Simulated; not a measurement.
# Co2TbB2, PBE: a self-consistent calculation at fixed positions

Program: an electronic-structure code (development build), plane waves with its own PAW datasets. The cell is strained, with displaced atoms. It was generated, and needn't be a real material.

## Input

Lengths are in Å, energies in eV and positions fractional. Keys for the starting density, mixing and convergence are left out.

```yaml
crystal:
  lattice:
    - [0.101859, 3.500403, 0.076598]
    - [3.678103, 0.101859, 0.019756]
    - [1.863824, 1.699715, -4.730295]
  atoms:
    - { symbol: Co, position: [0.727201, 0.219359, 0.512509] }
    - { symbol: Co, position: [0.223149, 0.736215, 0.506195] }
    - { symbol: Tb, position: [0.002141, 0.976244, 0.011687] }
    - { symbol: B, position: [0.378228, 0.406576, 0.234312] }
    - { symbol: B, position: [0.625972, 0.619785, 0.748398] }
kpoints:
  mp_grid: { grid: [5, 5, 4], shift: [0.0, 0.5, 0.5] }
magnetization:
  spin_polarized: false
scf:
  occupations: { method: fermi_dirac }
  lower_state_search: "off"
hamiltonian:
  pseudopotentials: { kind: paw }
  xc: pbe
basis:
  ecutwfc: 420
```

## Result

- Free energy: -20504.4193 eV per cell, -4100.8839 eV per atom (its zero depends on the PAW datasets)
- Energy extrapolated to zero smearing: -20503.9963 eV per cell
- Valence electrons: 59
- k-points at the start of the run: 50
- Spin: not polarised

Electrons near each atom are the smooth valence density's integral over a sphere (radii in Å: Co 1.39, Tb 1.40, B 1.15). The spheres may overlap, only waves up to 11 Å⁻¹ are summed, and the values aren't ionic charges.

| Atom | Electrons |
|---|---|
| Co 1 | 17.08 |
| Co 2 | 17.12 |
| Tb 3 | 16.97 |
| B 4 | 2.72 |
| B 5 | 2.80 |

Long-wave Fourier components of the smooth valence density, as its integral over the cell times exp(-iG·r), in electrons:

| h k l | d, Å | Re | Im |
|---|---|---|---|
| 0 0 1 | 4.775 | -14.5 | 0.65 |
| 0 1 0 | 3.439 | 11.5 | 2.35 |
| 0 1 1 | 3.418 | 9.71 | 0.98 |
| 1 0 0 | 3.327 | 10.6 | -0.09 |
| 1 0 1 | 3.237 | 9.19 | -1.26 |
| 1 1 1 | 2.606 | -10.2 | -4.94 |
| 1 -1 0 | 2.463 | -10.9 | -1.81 |
| 0 1 -1 | 2.417 | 8.78 | 1.65 |
| 1 0 -1 | 2.405 | 10.8 | 0.52 |
| 0 1 2 | 2.395 | 11.0 | 0.06 |
| 0 0 2 | 2.388 | 29.3 | -4.16 |
| 1 1 0 | 2.325 | 29.8 | 7.50 |
| 1 0 2 | 2.305 | 11.1 | -1.32 |
| 1 1 2 | 2.252 | 29.5 | 3.65 |

This state isn't known to be the ground state.
